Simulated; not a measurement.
# F12Cd2Ti2, PBE +U: a self-consistent calculation at fixed positions

Program: an electronic-structure code (development build), plane waves with its own PAW datasets. The cell matches entry 1527894 of the Crystallography Open Database, at 1.042 times its volume per atom.

## Input

Lengths are in Å, energies in eV and positions fractional. Keys for the starting density, mixing and convergence are left out.

```yaml
crystal:
  lattice:
    - [0.0, 3.13687615, 9.58923557]
    - [5.43322438, 0.0, 0.0]
    - [0.0, -3.13687615, 4.79461778]
  atoms:
    - { symbol: F, position: [0.085, 0.3, 0.04] }
    - { symbol: F, position: [0.585, 0.8, 0.04] }
    - { symbol: F, position: [0.2125, 0.8275, 0.785] }
    - { symbol: F, position: [0.7125, 0.3275, 0.785] }
    - { symbol: F, position: [0.4125, 0.3725, 0.385] }
    - { symbol: F, position: [0.9125, 0.8725, 0.385] }
    - { symbol: F, position: [0.415, 0.2, 0.96] }
    - { symbol: F, position: [0.915, 0.7, 0.96] }
    - { symbol: F, position: [0.2875, 0.6725, 0.215] }
    - { symbol: F, position: [0.7875, 0.1725, 0.215] }
    - { symbol: F, position: [0.0875, 0.1275, 0.615] }
    - { symbol: F, position: [0.5875, 0.6275, 0.615] }
    - { symbol: Cd, position: [0.0, 0.0, 0.0] }
    - { symbol: Cd, position: [0.5, 0.5, 0.0] }
    - { symbol: Ti, position: [0.0, 0.5, 0.5] }
    - { symbol: Ti, position: [0.5, 0.0, 0.5] }
kpoints:
  mp_grid: { grid: [3, 4, 4], shift: [0.0, 0.0, 0.5] }
magnetization:
  spin_polarized: true
scf:
  occupations: { method: fermi_dirac }
hamiltonian:
  pseudopotentials: { kind: paw }
  xc: pbe
  hubbard:
    projectors: all-electron-ortho-atomic
    sites: [{ species: Ti, l: d, u_eff: 3.21 }]
basis:
  ecutwfc: 420
```

## Result

- Free energy: -31197.2465 eV per cell, -1949.8279 eV per atom (its zero depends on the PAW datasets)
- Energy extrapolated to zero smearing: -31197.1306 eV per cell
- Valence electrons: 148
- k-points at the start of the run: 24
- Spin: collinear
- Total spin moment of the cell: about 0.1 μB

Electrons near each atom are the smooth valence density's integral over a sphere (radii in Å: F 0.96, Cd 1.40, Ti 1.40). The spheres may overlap, only waves up to 11 Å⁻¹ are summed, and the values aren't ionic charges. The spin moments are the program's own, from other spheres that don't overlap.

| Atom | Electrons | Spin moment, μB |
|---|---|---|
| F 1 | 6.69 | -0.14 |
| F 2 | 6.69 | -0.14 |
| F 3 | 6.69 | -0.13 |
| F 4 | 6.69 | -0.13 |
| F 5 | 6.69 | -0.14 |
| F 6 | 6.69 | -0.14 |
| F 7 | 6.69 | -0.14 |
| F 8 | 6.69 | -0.14 |
| F 9 | 6.69 | -0.13 |
| F 10 | 6.69 | -0.13 |
| F 11 | 6.69 | -0.14 |
| F 12 | 6.69 | -0.14 |
| Cd 13 | 20.02 | -0.34 |
| Cd 14 | 20.02 | -0.34 |
| Ti 15 | 9.91 | 1.06 |
| Ti 16 | 9.91 | 1.06 |

Long-wave Fourier components of the smooth valence density, as its integral over the cell times exp(-iG·r), in electrons:

| h k l | d, Å | Re | Im |
|---|---|---|---|
| 2 0 1 | 4.795 | 34.2 | 0.00 |
| 0 0 1 | 4.472 | 25.9 | 0.00 |
| 1 1 0 | 4.472 | 25.8 | 0.00 |
| 1 -1 0 | 4.472 | 25.9 | 0.00 |
| 2 0 0 | 3.938 | 48.2 | 0.00 |
| 1 1 1 | 3.938 | 48.2 | 0.00 |
| 1 -1 1 | 3.938 | 48.1 | 0.00 |
| 2 0 2 | 2.857 | 43.0 | 0.00 |
| 3 1 1 | 2.857 | 43.3 | 0.00 |
| 3 -1 1 | 2.857 | 43.0 | 0.00 |
| 1 1 -1 | 2.717 | 9.14 | 0.00 |
| 1 -1 -1 | 2.717 | 9.01 | 0.00 |
| 0 2 0 | 2.717 | 9.10 | 0.00 |
| 4 0 1 | 2.454 | 2.70 | 0.00 |

This state isn't known to be the ground state.
